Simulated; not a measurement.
# Pd2K2Te2, r2SCAN: a self-consistent calculation at fixed positions

Program: an electronic-structure code (development build), plane waves with its own PAW datasets. The cell is a known structure type with other elements put in, then strained and with its atoms displaced. It was generated, and needn't be a real material.

## Input

Lengths are in Å, energies in eV and positions fractional. Keys for the starting density, mixing and convergence are left out.

```yaml
crystal:
  lattice:
    - [2.311953, 4.003918, 0.014747]
    - [-2.309673, 4.002601, 0.017338]
    - [-0.005434, 0.038851, 9.693672]
  atoms:
    - { symbol: Pd, position: [0.344826, 0.342376, 0.259233] }
    - { symbol: Pd, position: [0.673292, 0.675634, 0.746474] }
    - { symbol: K, position: [0.020801, 0.979139, 0.019729] }
    - { symbol: K, position: [0.990289, 0.007837, 0.509542] }
    - { symbol: Te, position: [0.310659, 0.312067, 0.741349] }
    - { symbol: Te, position: [0.652517, 0.671022, 0.25589] }
kpoints:
  mp_grid: { grid: [5, 5, 2], shift: [0.0, 0.0, 0.0] }
magnetization:
  spin_polarized: false
scf:
  occupations: { method: gaussian, width: 0.1101 }
  lower_state_search: "off"
hamiltonian:
  pseudopotentials: { kind: paw }
  xc: r2scan
basis:
  ecutwfc: 500
```

## Result

- Free energy: -31050.0626 eV per cell, -5175.0104 eV per atom (its zero depends on the PAW datasets)
- Energy extrapolated to zero smearing: -31050.0458 eV per cell
- Valence electrons: 86
- k-points at the start of the run: 26
- Spin: not polarised

Electrons near each atom are the smooth valence density's integral over a sphere (radii in Å: Pd 1.40, K 1.40, Te 1.40). The spheres may overlap, only waves up to 11 Å⁻¹ are summed, and the values aren't ionic charges.

| Atom | Electrons |
|---|---|
| Pd 1 | 17.28 |
| Pd 2 | 17.29 |
| K 3 | 7.84 |
| K 4 | 7.85 |
| Te 5 | 14.19 |
| Te 6 | 14.19 |

Long-wave Fourier components of the smooth valence density, as its integral over the cell times exp(-iG·r), in electrons:

| h k l | d, Å | Re | Im |
|---|---|---|---|
| 0 0 1 | 9.693 | -2.82 | -0.52 |
| 0 0 2 | 4.847 | -42.0 | -1.88 |
| 1 0 0 | 4.004 | -12.9 | -0.87 |
| 1 1 0 | 4.003 | -14.6 | -0.66 |
| 0 1 0 | 4.002 | -11.5 | 0.79 |
| 1 1 1 | 3.711 | 6.80 | -6.66 |
| 0 1 1 | 3.705 | -2.31 | 3.66 |
| 1 0 1 | 3.704 | -2.92 | 2.67 |
| 1 0 -1 | 3.696 | 4.82 | -3.72 |
| 0 1 -1 | 3.692 | 4.11 | -0.37 |
| 1 1 -1 | 3.690 | -4.70 | 5.45 |
| 0 0 3 | 3.231 | 5.34 | -1.08 |
| 1 1 2 | 3.099 | 32.5 | -0.97 |
| 0 1 2 | 3.093 | 30.3 | -2.26 |

This state isn't known to be the ground state.
